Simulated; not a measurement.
# K2O2Hg, Hartree-Fock: a self-consistent calculation at fixed positions

Program: an electronic-structure code (development build), plane waves with its own PAW datasets. The cell is a known structure type with other elements put in, then strained and with its atoms displaced. It was generated, and needn't be a real material.

## Input

Lengths are in Å, energies in eV and positions fractional. Keys for the starting density, mixing and convergence are left out.

```yaml
crystal:
  lattice:
    - [0.002007, 3.843434, 0.005636]
    - [3.813718, 0.002007, 0.011832]
    - [1.884808, 1.911739, -7.460045]
  atoms:
    - { symbol: K, position: [0.329852, 0.309799, 0.338136] }
    - { symbol: K, position: [0.635096, 0.650448, 0.66093] }
    - { symbol: O, position: [0.150538, 0.156629, 0.70289] }
    - { symbol: O, position: [0.878566, 0.867541, 0.27426] }
    - { symbol: Hg, position: [0.017418, 0.033889, 0.987565] }
kpoints:
  mp_grid: { grid: [3, 3, 2], shift: [0, 0, 0] }
magnetization:
  spin_polarized: false
scf:
  occupations: { method: fermi_dirac, width: 0.0535 }
hamiltonian:
  pseudopotentials: { kind: paw }
  xc: hf
basis:
  ecutwfc: 420
```

## Result

The hybrid ran on the mesh above. Its free energy and density were then corrected to a 5×5×3 mesh, by adding the change that a PBE run showed between the two meshes.

- Free energy: -17843.1124 eV per cell, -3568.6225 eV per atom (its zero depends on the PAW datasets)
- Valence electrons: 50
- k-points at the start of the run: 10
- Spin: not polarised

Electrons near each atom are the smooth valence density's integral over a sphere (radii in Å: K 1.40, O 0.95, Hg 1.40). The spheres may overlap, only waves up to 11 Å⁻¹ are summed, and the values aren't ionic charges.

| Atom | Electrons |
|---|---|
| K 1 | 7.86 |
| K 2 | 7.87 |
| O 3 | 5.64 |
| O 4 | 5.62 |
| Hg 5 | 18.56 |

Long-wave Fourier components of the smooth valence density, as the integral over the cell of the density times exp(-iG·r), in electrons:

| h k l | d, Å | Re | Im |
|---|---|---|---|
| 0 0 1 | 7.469 | 7.03 | 1.18 |
| 0 0 2 | 3.734 | -0.68 | 0.82 |
| 1 0 0 | 3.725 | 14.5 | -2.97 |
| 1 0 1 | 3.720 | 16.0 | -1.09 |
| 0 1 0 | 3.701 | 14.9 | -4.26 |
| 0 1 1 | 3.690 | 15.1 | -2.69 |
| 1 0 -1 | 3.047 | 14.5 | 0.05 |
| 1 0 2 | 3.038 | 14.2 | 1.30 |
| 0 1 -1 | 3.037 | 13.9 | -1.16 |
| 0 1 2 | 3.019 | 14.4 | 0.04 |
| 1 1 1 | 2.708 | 28.3 | -1.45 |
| 1 -1 0 | 2.706 | 28.8 | 0.92 |
| 1 1 0 | 2.551 | 4.98 | -4.05 |
| 1 -1 1 | 2.546 | 3.07 | 1.89 |

This state isn't known to be the ground state.
